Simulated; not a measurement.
# O8Ge2Hg4Cd2Cu2F8, r2SCAN: a self-consistent calculation at fixed positions

Program: an electronic-structure code (development build), plane waves with its own PAW datasets. The cell is a stack of two films. It was generated, and needn't be a real material.

## Input

Lengths are in Å, energies in eV and positions fractional. Keys for the starting density, mixing and convergence are left out.

```yaml
crystal:
  lattice:
    - [5.798023, 0.002793, 0.02046]
    - [2.206966, -6.113776, 0.012529]
    - [0.036945, -0.008104, 10.522349]
  atoms:
    - { symbol: O, position: [0.800679, 0.517468, 0.16496] }
    - { symbol: O, position: [0.117606, 0.332238, 0.427154] }
    - { symbol: O, position: [0.404264, 0.8714, 0.122591] }
    - { symbol: O, position: [0.873391, 0.892089, 0.098634] }
    - { symbol: O, position: [0.70081, 0.173586, 0.38015] }
    - { symbol: O, position: [0.341596, 0.399427, 0.122355] }
    - { symbol: O, position: [0.087743, 0.848783, 0.420596] }
    - { symbol: O, position: [0.638837, 0.80303, 0.448149] }
    - { symbol: Ge, position: [0.651928, 0.756373, 0.070848] }
    - { symbol: Ge, position: [0.827582, 0.957737, 0.480527] }
    - { symbol: Hg, position: [0.158554, 0.626473, 0.238052] }
    - { symbol: Hg, position: [0.706703, 0.480586, 0.435798] }
    - { symbol: Hg, position: [0.324065, 0.088577, 0.304492] }
    - { symbol: Hg, position: [0.757352, 0.215656, 0.099506] }
    - { symbol: Cd, position: [0.880825, 0.360156, 0.621695] }
    - { symbol: Cd, position: [0.280658, 0.556345, 0.820668] }
    - { symbol: Cu, position: [0.961779, 0.192481, 0.914361] }
    - { symbol: Cu, position: [0.576686, 0.94843, 0.712715] }
    - { symbol: F, position: [0.433644, 0.623475, 0.647328] }
    - { symbol: F, position: [0.892922, 0.681641, 0.698512] }
    - { symbol: F, position: [0.92532, 0.900276, 0.90215] }
    - { symbol: F, position: [0.463267, 0.832993, 0.851358] }
    - { symbol: F, position: [0.267241, 0.240023, 0.735324] }
    - { symbol: F, position: [0.74022, 0.295475, 0.794383] }
    - { symbol: F, position: [0.702914, 0.088737, 0.592008] }
    - { symbol: F, position: [0.006284, 0.453394, 0.934677] }
kpoints:
  mp_grid: { grid: [4, 3, 2], shift: [0.5, 0.5, 0.5] }
magnetization:
  spin_polarized: false
scf:
  occupations: { method: fermi_dirac }
  lower_state_search: "off"
hamiltonian:
  pseudopotentials: { kind: paw }
  xc: r2scan
basis:
  ecutwfc: 500
```

## Result

- Free energy: -104719.6535 eV per cell, -4027.6790 eV per atom (its zero depends on the PAW datasets)
- Energy extrapolated to zero smearing: -104719.4701 eV per cell
- Valence electrons: 290
- k-points at the start of the run: 12
- Spin: not polarised

Electrons near each atom are the smooth valence density's integral over a sphere (radii in Å: O 0.95, Ge 1.40, Hg 1.40, Cd 1.40, Cu 1.40, F 0.96). The spheres may overlap, only waves up to 11 Å⁻¹ are summed, and the values aren't ionic charges.

| Atom | Electrons |
|---|---|
| O 1 | 5.65 |
| O 2 | 5.53 |
| O 3 | 5.98 |
| O 4 | 5.71 |
| O 5 | 5.79 |
| O 6 | 5.56 |
| O 7 | 5.86 |
| O 8 | 5.76 |
| Ge 9 | 15.18 |
| Ge 10 | 17.35 |
| Hg 11 | 18.61 |
| Hg 12 | 18.94 |
| Hg 13 | 18.41 |
| Hg 14 | 18.77 |
| Cd 15 | 18.95 |
| Cd 16 | 18.46 |
| Cu 17 | 19.45 |
| Cu 18 | 18.76 |
| F 19 | 6.69 |
| F 20 | 6.71 |
| F 21 | 6.69 |
| F 22 | 6.70 |
| F 23 | 6.70 |
| F 24 | 6.80 |
| F 25 | 7.11 |
| F 26 | 6.73 |

Long-wave Fourier components of the smooth valence density, as its integral over the cell times exp(-iG·r), in electrons:

| h k l | d, Å | Re | Im |
|---|---|---|---|
| 0 0 1 | 10.522 | -1.21 | 8.36 |
| 0 1 0 | 6.115 | -1.95 | -11.8 |
| 1 0 0 | 5.454 | 11.1 | 43.9 |
| 0 1 1 | 5.290 | 5.24 | -2.12 |
| 0 1 -1 | 5.283 | -6.08 | 5.25 |
| 0 0 2 | 5.261 | -11.9 | 1.57 |
| 1 1 0 | 4.998 | -0.24 | -7.10 |
| 1 0 1 | 4.855 | -1.56 | -15.8 |
| 1 0 -1 | 4.830 | 20.5 | -14.9 |
| 1 1 1 | 4.527 | 16.7 | 1.39 |
| 1 1 -1 | 4.503 | 5.51 | 5.91 |
| 0 1 2 | 3.991 | 14.5 | -6.31 |
| 0 1 -2 | 3.985 | 1.70 | -13.6 |
| 1 0 2 | 3.798 | 60.0 | 73.4 |

This state isn't known to be the ground state.
